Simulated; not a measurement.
# Ca4Au4S4, PBE: a self-consistent calculation at fixed positions

Program: an electronic-structure code (development build), plane waves with its own PAW datasets. The cell is a known structure type with other elements put in, at an estimated volume. It was generated, and needn't be a real material.

## Input

Lengths are in Å, energies in eV and positions fractional. Keys for the starting density, mixing and convergence are left out.

```yaml
crystal:
  lattice:
    - [-4.798997, 4.822333, 0.0]
    - [4.798997, 0.0, 6.02547]
    - [4.798997, 4.822333, 0.0]
  atoms:
    - { symbol: Ca, position: [0.478, 0.956, 0.772] }
    - { symbol: Ca, position: [0.772, 0.544, 0.478] }
    - { symbol: Ca, position: [0.522, 0.044, 0.228] }
    - { symbol: Ca, position: [0.228, 0.456, 0.522] }
    - { symbol: Au, position: [0.0, 0.0, 0.0] }
    - { symbol: Au, position: [0.0, 0.0, 0.5] }
    - { symbol: Au, position: [0.5, 0.5, 0.0] }
    - { symbol: Au, position: [0.0, 0.5, 0.0] }
    - { symbol: S, position: [0.4122, 0.25, 0.4122] }
    - { symbol: S, position: [0.8378, 0.25, 0.8378] }
    - { symbol: S, position: [0.5878, 0.75, 0.5878] }
    - { symbol: S, position: [0.1622, 0.75, 0.1622] }
kpoints:
  mp_grid: { grid: [3, 3, 3], shift: [0.5, 0.5, 0.5] }
magnetization:
  spin_polarized: false
scf:
  occupations: { method: fermi_dirac, width: 0.0274 }
  lower_state_search: "off"
hamiltonian:
  pseudopotentials: { kind: paw }
  xc: pbe
basis:
  ecutwfc: 420
```

## Result

- Free energy: -63482.0624 eV per cell, -5290.1719 eV per atom (its zero depends on the PAW datasets)
- Energy extrapolated to zero smearing: -63482.0502 eV per cell
- Valence electrons: 140
- k-points at the start of the run: 8
- Spin: not polarised

Electrons near each atom are the smooth valence density's integral over a sphere (radii in Å: Ca 1.40, Au 1.40, S 1.32). The spheres may overlap, only waves up to 11 Å⁻¹ are summed, and the values aren't ionic charges.

| Atom | Electrons |
|---|---|
| Ca 1 | 8.55 |
| Ca 2 | 8.55 |
| Ca 3 | 8.55 |
| Ca 4 | 8.55 |
| Au 5 | 17.77 |
| Au 6 | 17.77 |
| Au 7 | 17.77 |
| Au 8 | 17.77 |
| S 9 | 5.48 |
| S 10 | 5.48 |
| S 11 | 5.48 |
| S 12 | 5.48 |

Long-wave Fourier components of the smooth valence density, as its integral over the cell times exp(-iG·r), in electrons:

| h k l | d, Å | Re | Im |
|---|---|---|---|
| 0 0 1 | 5.924 | 16.1 | 0.00 |
| 0 1 1 | 5.924 | -16.1 | 0.00 |
| 1 0 0 | 5.924 | 16.1 | 0.00 |
| 1 -1 0 | 5.924 | 16.1 | 0.00 |
| 1 -1 1 | 3.765 | -19.8 | 0.00 |
| 1 1 1 | 3.765 | 19.8 | 0.00 |
| 1 0 -1 | 3.754 | 6.98 | 0.00 |
| 1 -2 -1 | 3.754 | -6.98 | 0.00 |
| 0 1 -1 | 3.459 | -11.9 | 0.00 |
| 0 2 1 | 3.459 | 11.9 | 0.00 |
| 1 1 0 | 3.459 | 11.9 | 0.00 |
| 1 -2 0 | 3.459 | 11.9 | 0.00 |
| 0 1 2 | 3.402 | -13.5 | 0.00 |
| 2 -1 0 | 3.402 | 13.5 | 0.00 |

This state isn't known to be the ground state.
